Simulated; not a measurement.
# Fe2Cl4, r2SCAN: a self-consistent calculation at fixed positions

Program: an electronic-structure code (development build), plane waves with its own PAW datasets. The cell is strained, with displaced atoms. It was generated, and needn't be a real material.

## Input

Lengths are in Å, energies in eV and positions fractional. Keys for the starting density, mixing and convergence are left out.

```yaml
crystal:
  lattice:
    - [5.439088, 3.062068, 0.075799]
    - [-1.842335, 3.112827, -0.007642]
    - [0.081533, -2.042287, 5.821759]
  atoms:
    - { symbol: Fe, position: [0.011791, 0.965969, 0.023843], spin: 4.0 }
    - { symbol: Fe, position: [0.545247, 0.450877, 0.00603], spin: 4.0 }
    - { symbol: Cl, position: [0.297625, 0.858755, 0.743984] }
    - { symbol: Cl, position: [0.771809, 0.405005, 0.73896] }
    - { symbol: Cl, position: [0.192509, 0.624476, 0.238183] }
    - { symbol: Cl, position: [0.723907, 0.187548, 0.280544] }
kpoints:
  mp_grid: { grid: [3, 5, 3], shift: [0.5, 0.5, 0.0] }
magnetization:
  spin_polarized: true
scf:
  occupations: { method: fermi_dirac }
hamiltonian:
  pseudopotentials: { kind: paw }
  xc: r2scan
basis:
  ecutwfc: 500
```

## Result

- Free energy: -13311.0700 eV per cell, -2218.5117 eV per atom (its zero depends on the PAW datasets)
- Energy extrapolated to zero smearing: -13311.0616 eV per cell
- Valence electrons: 60
- k-points at the start of the run: 23
- Spin: collinear
- Total spin moment of the cell: about 8.0 μB

Electrons near each atom are the smooth valence density's integral over a sphere (radii in Å: Fe 1.40, Cl 1.28). The spheres may overlap, only waves up to 11 Å⁻¹ are summed, and the values aren't ionic charges. The spin moments are the program's own, from other spheres that don't overlap.

| Atom | Electrons | Spin moment, μB |
|---|---|---|
| Fe 1 | 15.01 | 3.47 |
| Fe 2 | 15.00 | 3.48 |
| Cl 3 | 6.21 | 0.12 |
| Cl 4 | 6.28 | 0.12 |
| Cl 5 | 6.29 | 0.11 |
| Cl 6 | 6.27 | 0.13 |

Long-wave Fourier components of the smooth valence density, as the integral over the cell of the density times exp(-iG·r), in electrons:

| h k l | d, Å | Re | Im |
|---|---|---|---|
| 1 0 0 | 6.168 | 0.72 | 3.44 |
| 0 0 1 | 5.829 | 27.0 | -2.49 |
| 1 0 -1 | 4.601 | 0.64 | 4.67 |
| 1 0 1 | 3.947 | 0.66 | -1.81 |
| 0 1 -1 | 3.458 | 1.25 | 0.57 |
| 0 1 0 | 3.450 | -1.82 | -1.09 |
| 1 -1 0 | 3.100 | 7.75 | -11.5 |
| 2 0 0 | 3.084 | 8.20 | -8.44 |
| 1 1 -1 | 3.048 | 10.3 | 5.06 |
| 1 -1 1 | 2.985 | 25.9 | -10.3 |
| 1 1 0 | 2.930 | 29.7 | 0.87 |
| 2 0 -1 | 2.916 | 27.3 | -5.33 |
| 0 0 2 | 2.915 | 8.58 | -4.12 |
| 1 0 -2 | 2.806 | 1.27 | 5.00 |

This state isn't known to be the ground state.
